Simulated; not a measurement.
# Se4CuGa2, r2SCAN +U: a self-consistent calculation at fixed positions

Program: an electronic-structure code (development build), plane waves with its own PAW datasets. The cell is a known structure type with other elements put in, at an estimated volume. It was generated, and needn't be a real material.

## Input

Lengths are in Å, energies in eV and positions fractional. Keys for the starting density, mixing and convergence are left out.

```yaml
crystal:
  lattice:
    - [0.0, 5.672242, 0.0]
    - [5.672242, 0.0, 0.0]
    - [2.836121, 2.836121, -5.376438]
  atoms:
    - { symbol: Se, position: [0.382, 0.361, 0.766] }
    - { symbol: Se, position: [0.639, 0.148, 0.234] }
    - { symbol: Se, position: [0.852, 0.873, 0.766] }
    - { symbol: Se, position: [0.127, 0.618, 0.234] }
    - { symbol: Cu, position: [0.25, 0.75, 0.5], spin: 1.0 }
    - { symbol: Ga, position: [0.75, 0.25, 0.5] }
    - { symbol: Ga, position: [0.0, 0.0, 0.0] }
kpoints:
  mp_grid: { grid: [4, 4, 4], shift: [0.0, 0.0, 0.5] }
magnetization:
  spin_polarized: true
scf:
  occupations: { method: gaussian, width: 0.2482 }
hamiltonian:
  pseudopotentials: { kind: paw }
  xc: r2scan
  hubbard:
    sites: [{ species: Cu, l: d, u_eff: 1.0 }]
    projectors: all-electron-ortho-atomic
basis:
  ecutwfc: 500
```

## Result

- Free energy: -36127.7144 eV per cell, -5161.1021 eV per atom (its zero depends on the PAW datasets)
- Energy extrapolated to zero smearing: -36127.6350 eV per cell
- Valence electrons: 109
- k-points at the start of the run: 12
- Spin: collinear, with every site's spin moment under 0.01 μB

Electrons near each atom are the smooth valence density's integral over a sphere (radii in Å: Se 1.40, Cu 1.40, Ga 1.40). The spheres may overlap, only waves up to 11 Å⁻¹ are summed, and the values aren't ionic charges.

| Atom | Electrons |
|---|---|
| Se 1 | 15.07 |
| Se 2 | 15.07 |
| Se 3 | 15.07 |
| Se 4 | 15.07 |
| Cu 5 | 18.30 |
| Ga 6 | 12.18 |
| Ga 7 | 12.12 |

Eigenvalues of the Hubbard occupation matrices (spin up; spin down):

- Cu 5 3d: 0.94 0.97 0.97 0.99 0.99; 0.94 0.97 0.97 0.99 0.99

Long-wave Fourier components of the smooth valence density, as its integral over the cell times exp(-iG·r), in electrons:

| h k l | d, Å | Re | Im |
|---|---|---|---|
| 0 0 1 | 5.376 | -11.6 | 0.00 |
| 0 1 0 | 5.017 | 9.85 | 3.58 |
| 0 1 1 | 5.017 | 9.85 | -3.58 |
| 1 0 0 | 5.017 | 9.85 | -3.58 |
| 1 0 1 | 5.017 | 9.85 | 3.58 |
| 1 1 1 | 4.011 | -16.2 | 0.00 |
| 1 -1 0 | 4.011 | -16.2 | 0.00 |
| 1 1 0 | 3.215 | 33.7 | 45.0 |
| 1 1 2 | 3.215 | 33.7 | -45.0 |
| 1 -1 1 | 3.215 | 33.7 | 45.0 |
| 1 -1 -1 | 3.215 | 33.7 | -45.0 |
| 0 1 2 | 3.030 | 9.68 | 7.92 |
| 0 1 -1 | 3.030 | 9.68 | -7.92 |
| 1 0 2 | 3.030 | 9.68 | -7.92 |

This state isn't known to be the ground state.
